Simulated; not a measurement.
# Se4Sb2Cu2, PBE +U with spin-orbit coupling: a self-consistent calculation at fixed positions

Program: an electronic-structure code (development build), plane waves with its own PAW datasets. The cell is a known structure type with other elements put in, at an estimated volume. It was generated, and needn't be a real material.

## Input

Lengths are in Å, energies in eV and positions fractional. Keys for the starting density, mixing and convergence are left out.

```yaml
crystal:
  lattice:
    - [0.0, 5.534538, 0.0]
    - [6.035066, -2.767269, 0.0]
    - [3.383468, 0.0, -6.319414]
  atoms:
    - { symbol: Se, position: [0.5357, 0.0714, 0.7101] }
    - { symbol: Se, position: [0.4643, 0.9286, 0.2899] }
    - { symbol: Sb, position: [0.1752, 0.3504, 0.3686] }
    - { symbol: Sb, position: [0.8248, 0.6496, 0.6314] }
    - { symbol: Cu, position: [0.2493, 0.0, 0.0], spin: 1, spin_axis: [0.47201, 0.0, -0.88159] }
    - { symbol: Cu, position: [0.7507, 0.0, 0.0], spin: 1, spin_axis: [0.47201, 0.0, -0.88159] }
    - { symbol: Se, position: [0.1783, 0.3566, 0.9093] }
    - { symbol: Se, position: [0.8217, 0.6434, 0.0907] }
kpoints:
  mp_grid: { grid: [4, 4, 3], shift: [0.0, 0.5, 0.5] }
magnetization:
  noncollinear: true
  spin_orbit: true
scf:
  occupations: { method: fermi_dirac, width: 0.0171 }
hamiltonian:
  pseudopotentials: { kind: paw_fr }
  xc: pbe
  hubbard:
    projectors: all-electron-ortho-atomic
    sites: [{ species: Cu, l: d, u: 4.68, j: 0.64 }]
basis:
  ecutwfc: 420
```

## Result

- Free energy: -48098.9381 eV per cell, -6012.3673 eV per atom (its zero depends on the PAW datasets)
- Energy extrapolated to zero smearing: -48098.9352 eV per cell
- Valence electrons: 132
- k-points at the start of the run: 16
- Spin: spinor wavefunctions, with every site's spin moment under 0.01 μB

Electrons near each atom are the smooth valence density's integral over a sphere (radii in Å: Se 1.40, Sb 1.40, Cu 1.40). The spheres may overlap, only waves up to 11 Å⁻¹ are summed, and the values aren't ionic charges.

| Atom | Electrons |
|---|---|
| Se 1 | 14.87 |
| Se 2 | 14.87 |
| Sb 3 | 12.66 |
| Sb 4 | 12.66 |
| Cu 5 | 18.81 |
| Cu 6 | 18.81 |
| Se 7 | 14.87 |
| Se 8 | 14.87 |

Eigenvalues of the Hubbard occupation matrices (spin and orbital together):

- Cu 5 3d: 0.96 0.96 0.97 0.97 0.97 0.97 0.99 0.99 0.99 0.99
- Cu 6 3d: 0.96 0.96 0.97 0.97 0.97 0.97 0.99 0.99 0.99 0.99

Long-wave Fourier components of the smooth valence density, as the integral over the cell of the density times exp(-iG·r), in electrons:

| h k l | d, Å | Re | Im |
|---|---|---|---|
| 0 0 1 | 6.319 | 35.3 | 0.00 |
| 0 1 1 | 5.565 | 32.7 | 0.00 |
| 0 1 0 | 5.321 | 28.0 | 0.00 |
| 1 0 0 | 4.910 | -3.90 | 0.00 |
| 1 -1 0 | 4.910 | -3.90 | 0.00 |
| 1 0 1 | 4.365 | 1.71 | 0.00 |
| 1 -1 -1 | 4.365 | 1.71 | 0.00 |
| 0 1 2 | 3.550 | 34.9 | 0.00 |
| 1 0 -1 | 3.523 | 15.1 | 0.00 |
| 1 -1 1 | 3.523 | 15.1 | 0.00 |
| 0 1 -1 | 3.362 | 12.5 | 0.00 |
| 1 1 1 | 3.244 | -16.0 | 0.00 |
| 1 -2 -1 | 3.244 | -16.0 | 0.00 |
| 0 0 2 | 3.160 | 18.1 | 0.00 |

This state isn't known to be the ground state.
